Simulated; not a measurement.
# ReTmO6Ba2, PBE: a self-consistent calculation at fixed positions

Program: an electronic-structure code (development build), plane waves with its own PAW datasets. The cell is strained, with displaced atoms. It was generated, and needn't be a real material.

## Input

Lengths are in Å, energies in eV and positions fractional. Keys for the starting density, mixing and convergence are left out.

```yaml
crystal:
  lattice:
    - [0.001929, 4.134714, 4.093905]
    - [4.108448, 0.019797, 4.076037]
    - [4.128801, 4.137199, -0.000556]
  atoms:
    - { symbol: Re, position: [0.016628, 0.991578, 0.996767] }
    - { symbol: Tm, position: [0.496224, 0.510576, 0.493723] }
    - { symbol: O, position: [0.756392, 0.246063, 0.25699] }
    - { symbol: O, position: [0.245928, 0.748737, 0.252458] }
    - { symbol: O, position: [0.258221, 0.752531, 0.744158] }
    - { symbol: O, position: [0.751071, 0.252645, 0.748948] }
    - { symbol: O, position: [0.252115, 0.250924, 0.75546] }
    - { symbol: O, position: [0.748646, 0.749331, 0.248974] }
    - { symbol: Ba, position: [0.248592, 0.259099, 0.247115] }
    - { symbol: Ba, position: [0.750589, 0.758647, 0.747607] }
kpoints:
  mp_grid: { grid: [4, 4, 4], shift: [0.0, 0.5, 0.5] }
magnetization:
  spin_polarized: false
scf:
  occupations: { method: fermi_dirac, width: 0.0592 }
  lower_state_search: "off"
hamiltonian:
  pseudopotentials: { kind: paw }
  xc: pbe
basis:
  ecutwfc: 420
```

## Result

- Free energy: -39091.8260 eV per cell, -3909.1826 eV per atom (its zero depends on the PAW datasets)
- Energy extrapolated to zero smearing: -39091.7737 eV per cell
- Valence electrons: 94
- k-points at the start of the run: 32
- Spin: not polarised

Electrons near each atom are the smooth valence density's integral over a sphere (radii in Å: Re 1.40, Tm 1.40, O 0.95, Ba 1.40). The spheres may overlap, only waves up to 11 Å⁻¹ are summed, and the values aren't ionic charges.

| Atom | Electrons |
|---|---|
| Re 1 | 13.80 |
| Tm 2 | 21.90 |
| O 3 | 5.68 |
| O 4 | 5.74 |
| O 5 | 5.72 |
| O 6 | 5.67 |
| O 7 | 5.71 |
| O 8 | 5.71 |
| Ba 9 | 7.39 |
| Ba 10 | 7.39 |

Long-wave Fourier components of the smooth valence density, as its integral over the cell times exp(-iG·r), in electrons:

| h k l | d, Å | Re | Im |
|---|---|---|---|
| 0 0 1 | 4.754 | -8.25 | -0.53 |
| 1 1 1 | 4.753 | -8.39 | -0.25 |
| 1 0 0 | 4.751 | -7.92 | -1.55 |
| 0 1 0 | 4.723 | -7.90 | 1.82 |
| 1 0 1 | 4.126 | 28.3 | -0.67 |
| 0 1 1 | 4.118 | 28.3 | 0.44 |
| 1 1 0 | 4.085 | 28.3 | -1.09 |
| 1 1 2 | 2.922 | 21.0 | 0.54 |
| 2 1 1 | 2.909 | 20.8 | -1.68 |
| 1 -1 0 | 2.907 | 20.7 | 0.86 |
| 1 0 -1 | 2.907 | 20.8 | -0.91 |
| 0 1 -1 | 2.897 | 20.7 | -1.89 |
| 1 2 1 | 2.893 | 20.7 | -1.01 |
| 2 1 2 | 2.491 | -8.51 | -1.55 |

This state isn't known to be the ground state.
